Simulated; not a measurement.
# Si8Nd2, PBE: a self-consistent calculation at fixed positions

Program: an electronic-structure code (development build), plane waves with its own PAW datasets. The cell is a crystal's, with a point defect. It was generated, and needn't be a real material.

## Input

Lengths are in Å, energies in eV and positions fractional. Keys for the starting density, mixing and convergence are left out.

```yaml
crystal:
  lattice:
    - [-2.160751, 2.151397, 5.157474]
    - [4.258146, -0.024284, -0.016389]
    - [2.112183, 6.43328, -5.169075]
  atoms:
    - { symbol: Si, position: [0.060897, 0.374074, 0.312155] }
    - { symbol: Si, position: [0.550208, 0.37282, 0.81148] }
    - { symbol: Si, position: [0.440218, 0.630087, 0.187857] }
    - { symbol: Si, position: [0.939482, 0.622799, 0.684043] }
    - { symbol: Si, position: [0.995676, 0.008434, 0.99715] }
    - { symbol: Nd, position: [0.500087, 0.990864, 0.502648] }
    - { symbol: Nd, position: [0.376905, 0.747266, 0.877784] }
    - { symbol: Si, position: [0.871804, 0.754128, 0.367964] }
    - { symbol: Si, position: [0.128297, 0.246682, 0.625725] }
    - { symbol: Si, position: [0.6341, 0.262833, 0.12238] }
kpoints:
  mp_grid: { grid: [4, 5, 3], shift: [0.5, 0.5, 0.5] }
magnetization:
  spin_polarized: false
scf:
  occupations: { method: fermi_dirac }
  lower_state_search: "off"
hamiltonian:
  pseudopotentials: { kind: paw }
  xc: pbe
basis:
  ecutwfc: 420
```

## Result

- Free energy: -19743.4794 eV per cell, -1974.3479 eV per atom (its zero depends on the PAW datasets)
- Energy extrapolated to zero smearing: -19742.9697 eV per cell
- Valence electrons: 60
- k-points at the start of the run: 30
- Spin: not polarised

Electrons near each atom are the smooth valence density's integral over a sphere (radii in Å: Si 1.40, Nd 1.40). The spheres may overlap, only waves up to 11 Å⁻¹ are summed, and the values aren't ionic charges.

| Atom | Electrons |
|---|---|
| Si 1 | 3.42 |
| Si 2 | 3.76 |
| Si 3 | 3.55 |
| Si 4 | 3.51 |
| Si 5 | 2.75 |
| Nd 6 | 11.52 |
| Nd 7 | 12.19 |
| Si 8 | 3.38 |
| Si 9 | 3.48 |
| Si 10 | 3.38 |

Long-wave Fourier components of the smooth valence density, as its integral over the cell times exp(-iG·r), in electrons:

| h k l | d, Å | Re | Im |
|---|---|---|---|
| 0 0 1 | 7.932 | -2.30 | 6.50 |
| 1 0 0 | 5.356 | -13.9 | -5.62 |
| 1 0 -1 | 5.152 | -5.78 | 0.44 |
| 0 0 2 | 3.966 | 5.33 | 6.60 |
| 1 0 1 | 3.958 | 5.27 | -7.13 |
| 1 -1 -1 | 3.946 | 5.24 | 6.65 |
| 0 1 0 | 3.925 | 4.88 | 7.33 |
| 1 -1 0 | 3.771 | -11.0 | 5.61 |
| 0 1 1 | 3.729 | -11.2 | 4.38 |
| 1 0 -2 | 3.720 | -11.4 | 4.49 |
| 0 1 -1 | 3.338 | -2.16 | 3.86 |
| 1 -1 -2 | 3.335 | -1.79 | 4.49 |
| 1 -1 1 | 3.040 | 2.19 | -0.06 |
| 0 1 2 | 3.006 | 2.10 | 0.30 |

This state isn't known to be the ground state.
